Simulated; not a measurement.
# Cs2PdCl4, PBE with spin-orbit coupling: a self-consistent calculation at fixed positions

Program: an electronic-structure code (development build), plane waves with its own PAW datasets. The cell is strained, with displaced atoms. It was generated, and needn't be a real material.

## Input

Lengths are in Å, energies in eV and positions fractional. Keys for the starting density, mixing and convergence are left out.

```yaml
crystal:
  lattice:
    - [7.744532, 0.066286, -0.025347]
    - [0.066286, 7.557202, -0.1056]
    - [-0.015994, -0.066631, 4.735588]
  atoms:
    - { symbol: Cs, position: [0.005933, 0.484099, 0.540133] }
    - { symbol: Cs, position: [0.480272, 0.991687, 0.552662] }
    - { symbol: Pd, position: [0.003516, 0.996639, 0.967838], spin: 1, spin_axis: [-0.00338, -0.01407, 0.9999] }
    - { symbol: Cl, position: [0.211607, 0.249465, 0.971223] }
    - { symbol: Cl, position: [0.787217, 0.234434, 0.042209] }
    - { symbol: Cl, position: [0.776723, 0.747315, 0.986802] }
    - { symbol: Cl, position: [0.251709, 0.745651, 0.060579] }
kpoints:
  mp_grid: { grid: [3, 3, 4], shift: [0.0, 0.0, 0.0] }
magnetization:
  noncollinear: true
  spin_orbit: true
scf:
  occupations: { method: fermi_dirac, width: 0.075 }
hamiltonian:
  pseudopotentials: { kind: paw_fr }
  xc: pbe
basis:
  ecutwfc: 420
```

## Result

- Free energy: -22651.8622 eV per cell, -3235.9803 eV per atom (its zero depends on the PAW datasets)
- Energy extrapolated to zero smearing: -22651.8601 eV per cell
- Valence electrons: 64
- k-points at the start of the run: 36
- Spin: spinor wavefunctions, with every site's spin moment under 0.01 μB

Electrons near each atom are the smooth valence density's integral over a sphere (radii in Å: Cs 1.40, Pd 1.40, Cl 1.28). The spheres may overlap, only waves up to 11 Å⁻¹ are summed, and the values aren't ionic charges.

| Atom | Electrons |
|---|---|
| Cs 1 | 6.70 |
| Cs 2 | 6.68 |
| Pd 3 | 16.90 |
| Cl 4 | 6.16 |
| Cl 5 | 6.15 |
| Cl 6 | 6.13 |
| Cl 7 | 6.13 |

Long-wave Fourier components of the smooth valence density, as its integral over the cell times exp(-iG·r), in electrons:

| h k l | d, Å | Re | Im |
|---|---|---|---|
| 1 0 0 | 7.744 | 20.8 | -1.64 |
| 0 1 0 | 7.554 | 17.0 | 0.09 |
| 1 1 0 | 5.454 | 3.39 | -2.70 |
| 1 -1 0 | 5.361 | 3.26 | 2.14 |
| 0 0 1 | 4.734 | 24.8 | 4.15 |
| 0 1 -1 | 4.063 | 13.0 | -2.60 |
| 1 0 -1 | 4.050 | 16.2 | -1.83 |
| 1 0 1 | 4.028 | 16.5 | 2.98 |
| 0 1 1 | 3.962 | 14.8 | 3.43 |
| 2 0 0 | 3.872 | 5.00 | 1.77 |
| 0 2 0 | 3.777 | 3.77 | 0.53 |
| 1 1 -1 | 3.620 | 20.1 | 3.64 |
| 1 -1 1 | 3.576 | 21.2 | 5.02 |
| 1 1 1 | 3.533 | 20.2 | -3.47 |

This state isn't known to be the ground state.
